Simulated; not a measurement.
# Mo4Li4Se8Hg, a composed functional: a self-consistent calculation at fixed positions

Program: an electronic-structure code (development build), plane waves with its own PAW datasets. The cell is a crystal's, with a point defect. It was generated, and needn't be a real material.

## Input

Lengths are in Å, energies in eV and positions fractional. Keys for the starting density, mixing and convergence are left out.

```yaml
crystal:
  lattice:
    - [4.041846, 5.814929, -0.034392]
    - [-3.496917, 5.857286, 0.138825]
    - [-0.046952, 0.314685, 6.665446]
  atoms:
    - { symbol: Mo, position: [0.480335, 0.252748, 0.531196] }
    - { symbol: Mo, position: [0.49034, 0.783204, 0.461901] }
    - { symbol: Li, position: [0.035832, 0.716023, 0.993766] }
    - { symbol: Li, position: [0.956781, 0.27011, 0.003102] }
    - { symbol: Mo, position: [0.935378, 0.772361, 0.507757] }
    - { symbol: Mo, position: [0.063654, 0.204681, 0.522456] }
    - { symbol: Se, position: [0.114204, 0.43675, 0.775747] }
    - { symbol: Se, position: [0.904569, 0.551676, 0.247795] }
    - { symbol: Se, position: [0.662844, 0.901985, 0.800186] }
    - { symbol: Se, position: [0.342177, 0.075589, 0.229788] }
    - { symbol: Se, position: [0.140963, 0.882915, 0.779022] }
    - { symbol: Se, position: [0.874673, 0.098152, 0.219905] }
    - { symbol: Se, position: [0.670146, 0.376834, 0.740966] }
    - { symbol: Se, position: [0.304746, 0.626577, 0.230041] }
    - { symbol: Li, position: [0.554413, 0.18512, 0.008532] }
    - { symbol: Li, position: [0.46186, 0.810824, 0.998171] }
    - { symbol: Hg, position: [0.318671, 0.547508, 0.799675] }
kpoints:
  mp_grid: { grid: [3, 3, 3], shift: [0.5, 0.0, 0.5] }
magnetization:
  spin_polarized: false
scf:
  occupations: { method: fermi_dirac }
  lower_state_search: "off"
hamiltonian:
  pseudopotentials: { kind: paw }
  xc: { exchange: { slater: 0.56, b88: 0.44 }, correlation: vwn5 }
basis:
  ecutwfc: 420
```

## Result

- Free energy: -77747.9953 eV per cell, -4573.4115 eV per atom (its zero depends on the PAW datasets)
- Energy extrapolated to zero smearing: -77747.8315 eV per cell
- Valence electrons: 216
- k-points at the start of the run: 14
- Spin: not polarised

Electrons near each atom are the smooth valence density's integral over a sphere (radii in Å: Mo 1.40, Li 1.40, Se 1.40, Hg 1.40). The spheres may overlap, only waves up to 11 Å⁻¹ are summed, and the values aren't ionic charges.

| Atom | Electrons |
|---|---|
| Mo 1 | 12.54 |
| Mo 2 | 12.51 |
| Li 3 | 3.98 |
| Li 4 | 3.50 |
| Mo 5 | 12.54 |
| Mo 6 | 12.53 |
| Se 7 | 16.64 |
| Se 8 | 15.18 |
| Se 9 | 15.20 |
| Se 10 | 15.34 |
| Se 11 | 15.84 |
| Se 12 | 15.15 |
| Se 13 | 15.49 |
| Se 14 | 15.13 |
| Li 15 | 3.19 |
| Li 16 | 3.35 |
| Hg 17 | 20.16 |

Long-wave Fourier components of the smooth valence density, as its integral over the cell times exp(-iG·r), in electrons:

| h k l | d, Å | Re | Im |
|---|---|---|---|
| 0 0 1 | 6.659 | -16.8 | 17.9 |
| 1 0 0 | 6.452 | 5.80 | -20.8 |
| 0 1 0 | 6.206 | -8.63 | 7.59 |
| 1 1 0 | 5.828 | 6.01 | 14.0 |
| 0 1 1 | 4.676 | -5.16 | -12.7 |
| 1 0 1 | 4.642 | 5.05 | -11.2 |
| 1 0 -1 | 4.625 | -2.89 | 3.52 |
| 1 1 1 | 4.515 | -12.5 | 16.9 |
| 0 1 -1 | 4.416 | -3.10 | 20.6 |
| 1 1 -1 | 4.267 | 27.8 | -4.49 |
| 1 -1 0 | 3.765 | -13.4 | 13.9 |
| 2 1 0 | 3.514 | -0.73 | -12.6 |
| 1 2 0 | 3.395 | -13.3 | -14.8 |
| 0 0 2 | 3.330 | -58.8 | 8.20 |

This state isn't known to be the ground state.
